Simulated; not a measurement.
# Os3Ti, PBE: a self-consistent calculation at fixed positions

Program: an electronic-structure code (development build), plane waves with its own PAW datasets. The cell is a known structure type with other elements put in, at an estimated volume. It was generated, and needn't be a real material.

## Input

Lengths are in Å, energies in eV and positions fractional. Keys for the starting density, mixing and convergence are left out.

```yaml
crystal:
  lattice:
    - [3.796544, 0.0, 0.0]
    - [0.0, 3.796544, 0.0]
    - [0.0, 0.0, 3.796544]
  atoms:
    - { symbol: Os, position: [0.0, 0.5, 0.5] }
    - { symbol: Os, position: [0.5, 0.0, 0.5] }
    - { symbol: Os, position: [0.5, 0.5, 0.0] }
    - { symbol: Ti, position: [0.0, 0.0, 0.0] }
kpoints:
  mp_grid: { grid: [5, 5, 5], shift: [0.0, 0.0, 0.0] }
magnetization:
  spin_polarized: false
scf:
  occupations: { method: fermi_dirac }
  lower_state_search: "off"
hamiltonian:
  pseudopotentials: { kind: paw }
  xc: pbe
basis:
  ecutwfc: 420
```

## Result

- Free energy: -36653.5837 eV per cell, -9163.3959 eV per atom (its zero depends on the PAW datasets)
- Energy extrapolated to zero smearing: -36653.5084 eV per cell
- Valence electrons: 60
- k-points at the start of the run: 10
- Spin: not polarised

Electrons near each atom are the smooth valence density's integral over a sphere (radii in Å: Os 1.40, Ti 1.40). The spheres may overlap, only waves up to 11 Å⁻¹ are summed, and the values aren't ionic charges.

| Atom | Electrons |
|---|---|
| Os 1 | 15.24 |
| Os 2 | 15.24 |
| Os 3 | 15.24 |
| Ti 4 | 11.59 |

Long-wave Fourier components of the smooth valence density, as its integral over the cell times exp(-iG·r), in electrons:

| h k l | d, Å | Re | Im |
|---|---|---|---|
| 0 0 1 | 3.796 | -2.42 | 0.00 |
| 0 1 0 | 3.796 | -2.42 | 0.00 |
| 1 0 0 | 3.796 | -2.42 | 0.00 |
| 0 1 1 | 2.685 | -1.37 | 0.00 |
| 0 1 -1 | 2.685 | -1.37 | 0.00 |
| 1 0 1 | 2.685 | -1.37 | 0.00 |
| 1 0 -1 | 2.685 | -1.37 | 0.00 |
| 1 1 0 | 2.685 | -1.37 | 0.00 |
| 1 -1 0 | 2.685 | -1.37 | 0.00 |
| 1 1 1 | 2.192 | 23.2 | 0.00 |
| 1 1 -1 | 2.192 | 23.2 | 0.00 |
| 1 -1 1 | 2.192 | 23.2 | 0.00 |
| 1 -1 -1 | 2.192 | 23.2 | 0.00 |
| 0 0 2 | 1.898 | 18.1 | 0.00 |

This state isn't known to be the ground state.
